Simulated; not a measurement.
# SrCl6, PBE: a self-consistent calculation at fixed positions

Program: an electronic-structure code (development build), plane waves with its own PAW datasets. The system is an isolated atom, molecule or cluster in a periodic box.

## Input

Lengths are in Å, energies in eV and positions fractional. Keys for the starting density, mixing and convergence are left out.

```yaml
crystal:
  lattice:
    - [14.496848, 0.0, 0.0]
    - [0.0, 14.496848, 0.0]
    - [0.0, 0.0, 14.496848]
  atoms:
    - { symbol: Sr, position: [0.5, 0.5, 0.5] }
    - { symbol: Cl, position: [0.701939351, 0.5, 0.5] }
    - { symbol: Cl, position: [0.5, 0.701939351, 0.5] }
    - { symbol: Cl, position: [0.298060649, 0.5, 0.5] }
    - { symbol: Cl, position: [0.5, 0.298060649, 0.5] }
    - { symbol: Cl, position: [0.5, 0.5, 0.701939351] }
    - { symbol: Cl, position: [0.5, 0.5, 0.298060649] }
kpoints:
  mp_grid: { grid: [1, 1, 1], shift: [0.0, 0.0, 0.0] }
magnetization:
  spin_polarized: false
scf:
  occupations: { method: fermi_dirac }
  lower_state_search: "off"
hamiltonian:
  pseudopotentials: { kind: paw }
  xc: pbe
basis:
  ecutwfc: 420
```

## Result

- Free energy: -10022.9948 eV per cell, -1431.8564 eV per atom (its zero depends on the PAW datasets)
- Energy extrapolated to zero smearing: -10022.5283 eV per cell
- Valence electrons: 52
- k-points at the start of the run: 1
- Spin: not polarised

Electrons near each atom are the smooth valence density's integral over a sphere (radii in Å: Sr 1.40, Cl 1.28). The spheres may overlap, only waves up to 11 Å⁻¹ are summed, and the values aren't ionic charges.

| Atom | Electrons |
|---|---|
| Sr 1 | 7.99 |
| Cl 2 | 5.95 |
| Cl 3 | 5.95 |
| Cl 4 | 5.95 |
| Cl 5 | 5.95 |
| Cl 6 | 5.95 |
| Cl 7 | 5.95 |

Long-wave Fourier components of the smooth valence density, as its integral over the cell times exp(-iG·r), in electrons:

| h k l | d, Å | Re | Im |
|---|---|---|---|
| 0 0 1 | 14.497 | -40.6 | 0.00 |
| 0 1 0 | 14.497 | -40.6 | 0.00 |
| 1 0 0 | 14.497 | -40.6 | 0.00 |
| 0 1 1 | 10.251 | 30.0 | 0.00 |
| 0 1 -1 | 10.251 | 30.0 | 0.00 |
| 1 0 1 | 10.251 | 30.0 | 0.00 |
| 1 0 -1 | 10.251 | 30.0 | 0.00 |
| 1 1 0 | 10.251 | 30.0 | 0.00 |
| 1 -1 0 | 10.251 | 30.0 | 0.00 |
| 1 1 1 | 8.370 | -19.9 | 0.00 |
| 1 1 -1 | 8.370 | -19.9 | 0.00 |
| 1 -1 1 | 8.370 | -19.9 | 0.00 |
| 1 -1 -1 | 8.370 | -19.9 | 0.00 |
| 0 0 2 | 7.248 | 22.8 | 0.00 |

This state isn't known to be the ground state.
